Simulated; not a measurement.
# Sr2InCeI6, a composed functional: a self-consistent calculation at fixed positions

Program: an electronic-structure code (development build), plane waves with its own PAW datasets. The cell is disordered. It was generated, and needn't be a real material.

## Input

Lengths are in Å, energies in eV and positions fractional. Keys for the starting density, mixing and convergence are left out.

```yaml
crystal:
  lattice:
    - [7.974296, 0.831561, 0.33102]
    - [-0.196713, 6.598808, -0.09192]
    - [1.567257, 1.139087, 7.548974]
  atoms:
    - { symbol: Sr, position: [0.873666, 0.99368, 0.484177] }
    - { symbol: Sr, position: [0.600935, 0.522687, 0.514456] }
    - { symbol: In, position: [0.570448, 0.131387, 0.873644] }
    - { symbol: Ce, position: [0.204812, 0.431527, 0.323408] }
    - { symbol: I, position: [0.219203, 0.944719, 0.105494] }
    - { symbol: I, position: [0.75548, 0.424719, 0.061963] }
    - { symbol: I, position: [0.294472, 0.981561, 0.685046] }
    - { symbol: I, position: [0.52035, 0.007214, 0.287983] }
    - { symbol: I, position: [0.204621, 0.4495, 0.858695] }
    - { symbol: I, position: [0.92298, 0.860637, 0.92394] }
kpoints:
  mp_grid: { grid: [3, 3, 3], shift: [0.5, 0.5, 0.5] }
magnetization:
  spin_polarized: false
scf:
  occupations: { method: fermi_dirac }
  lower_state_search: "off"
hamiltonian:
  pseudopotentials: { kind: paw }
  xc: { exchange: { b88: 0.81, rpbe: 0.19 }, correlation: pbesol }
basis:
  ecutwfc: 420
```

## Result

- Free energy: -64618.3203 eV per cell, -6461.8320 eV per atom (its zero depends on the PAW datasets)
- Energy extrapolated to zero smearing: -64618.0277 eV per cell
- Valence electrons: 147
- k-points at the start of the run: 14
- Spin: not polarised

Electrons near each atom are the smooth valence density's integral over a sphere (radii in Å: Sr 1.40, In 1.40, Ce 1.40, I 1.40). The spheres may overlap, only waves up to 11 Å⁻¹ are summed, and the values aren't ionic charges.

| Atom | Electrons |
|---|---|
| Sr 1 | 7.97 |
| Sr 2 | 7.95 |
| In 3 | 11.34 |
| Ce 4 | 9.22 |
| I 5 | 15.14 |
| I 6 | 15.10 |
| I 7 | 15.13 |
| I 8 | 15.13 |
| I 9 | 15.11 |
| I 10 | 15.12 |

Long-wave Fourier components of the smooth valence density, as its integral over the cell times exp(-iG·r), in electrons:

| h k l | d, Å | Re | Im |
|---|---|---|---|
| 1 0 0 | 7.752 | -6.65 | -13.8 |
| 0 0 1 | 7.489 | 27.4 | 2.40 |
| 0 1 0 | 6.543 | 25.3 | -4.65 |
| 1 0 1 | 6.212 | 23.2 | 9.06 |
| 0 1 1 | 5.226 | -2.98 | -0.94 |
| 1 1 0 | 5.109 | -6.40 | 5.51 |
| 1 -1 0 | 4.898 | -11.9 | -23.2 |
| 1 1 1 | 4.822 | -9.64 | 9.30 |
| 1 0 -1 | 4.821 | 5.36 | -5.22 |
| 0 1 -1 | 4.675 | -1.67 | -0.74 |
| 1 -1 1 | 4.244 | -6.58 | -8.91 |
| 1 -1 -1 | 3.968 | -9.00 | -27.9 |
| 2 0 0 | 3.876 | -23.4 | -6.91 |
| 2 0 1 | 3.855 | -22.6 | -8.81 |

This state isn't known to be the ground state.
